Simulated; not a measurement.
# Tl3YF4P2N2, r2SCAN: a self-consistent calculation at fixed positions

Program: an electronic-structure code (development build), plane waves with its own PAW datasets. The cell is a stack of two films. It was generated, and needn't be a real material.

## Input

Lengths are in Å, energies in eV and positions fractional. Keys for the starting density, mixing and convergence are left out.

```yaml
crystal:
  lattice:
    - [4.712083, 0.025864, -0.015568]
    - [-0.026542, -4.865345, -0.034392]
    - [-0.03243, 0.069811, 9.707004]
  atoms:
    - { symbol: Tl, position: [0.961683, 0.97371, 0.110217] }
    - { symbol: Tl, position: [0.459948, 0.971644, 0.329361] }
    - { symbol: Tl, position: [0.467138, 0.49119, 0.110725] }
    - { symbol: "Y", position: [0.952866, 0.473546, 0.332766] }
    - { symbol: F, position: [0.213139, 0.429474, 0.704438] }
    - { symbol: F, position: [0.721461, 0.849086, 0.786527] }
    - { symbol: F, position: [0.227527, 0.062186, 0.585194] }
    - { symbol: F, position: [0.701801, 0.217501, 0.905276] }
    - { symbol: P, position: [0.291443, 0.366197, 0.562618] }
    - { symbol: P, position: [0.781291, 0.93716, 0.927136] }
    - { symbol: "N", position: [0.068043, 0.913518, 0.948979] }
    - { symbol: "N", position: [0.574112, 0.384277, 0.547652] }
kpoints:
  mp_grid: { grid: [4, 4, 2], shift: [0.5, 0.5, 0.0] }
magnetization:
  spin_polarized: false
scf:
  occupations: { method: fermi_dirac }
  lower_state_search: "off"
hamiltonian:
  pseudopotentials: { kind: paw }
  xc: r2scan
basis:
  ecutwfc: 500
```

## Result

- Free energy: -43749.0068 eV per cell, -3645.7506 eV per atom (its zero depends on the PAW datasets)
- Energy extrapolated to zero smearing: -43748.9473 eV per cell
- Valence electrons: 98
- k-points at the start of the run: 16
- Spin: not polarised

Electrons near each atom are the smooth valence density's integral over a sphere (radii in Å: Tl 1.40, Y 1.40, F 0.96, P 1.39, N 1.02). The spheres may overlap, only waves up to 11 Å⁻¹ are summed, and the values aren't ionic charges.

| Atom | Electrons |
|---|---|
| Tl 1 | 12.64 |
| Tl 2 | 11.32 |
| Tl 3 | 11.30 |
| Y 4 | 8.80 |
| F 5 | 6.95 |
| F 6 | 6.95 |
| F 7 | 6.91 |
| F 8 | 6.99 |
| P 9 | 10.13 |
| P 10 | 11.48 |
| N 11 | 5.86 |
| N 12 | 5.33 |

Long-wave Fourier components of the smooth valence density, as its integral over the cell times exp(-iG·r), in electrons:

| h k l | d, Å | Re | Im |
|---|---|---|---|
| 0 0 1 | 9.706 | 6.96 | -7.40 |
| 0 1 0 | 4.865 | 8.26 | -6.41 |
| 0 0 2 | 4.853 | -0.05 | -4.50 |
| 1 0 0 | 4.712 | -3.05 | 0.14 |
| 0 1 -1 | 4.374 | 4.83 | 6.88 |
| 0 1 1 | 4.324 | 12.1 | 8.12 |
| 1 0 -1 | 4.250 | 6.94 | 13.2 |
| 1 0 1 | 4.228 | 5.95 | 16.7 |
| 0 1 -2 | 3.461 | 7.51 | -14.9 |
| 0 1 2 | 3.411 | -0.45 | 1.85 |
| 1 -1 0 | 3.403 | 10.8 | 0.68 |
| 1 0 -2 | 3.392 | 16.5 | -0.71 |
| 1 0 2 | 3.369 | -15.2 | -0.99 |
| 1 1 0 | 3.366 | 3.06 | 8.35 |

This state isn't known to be the ground state.
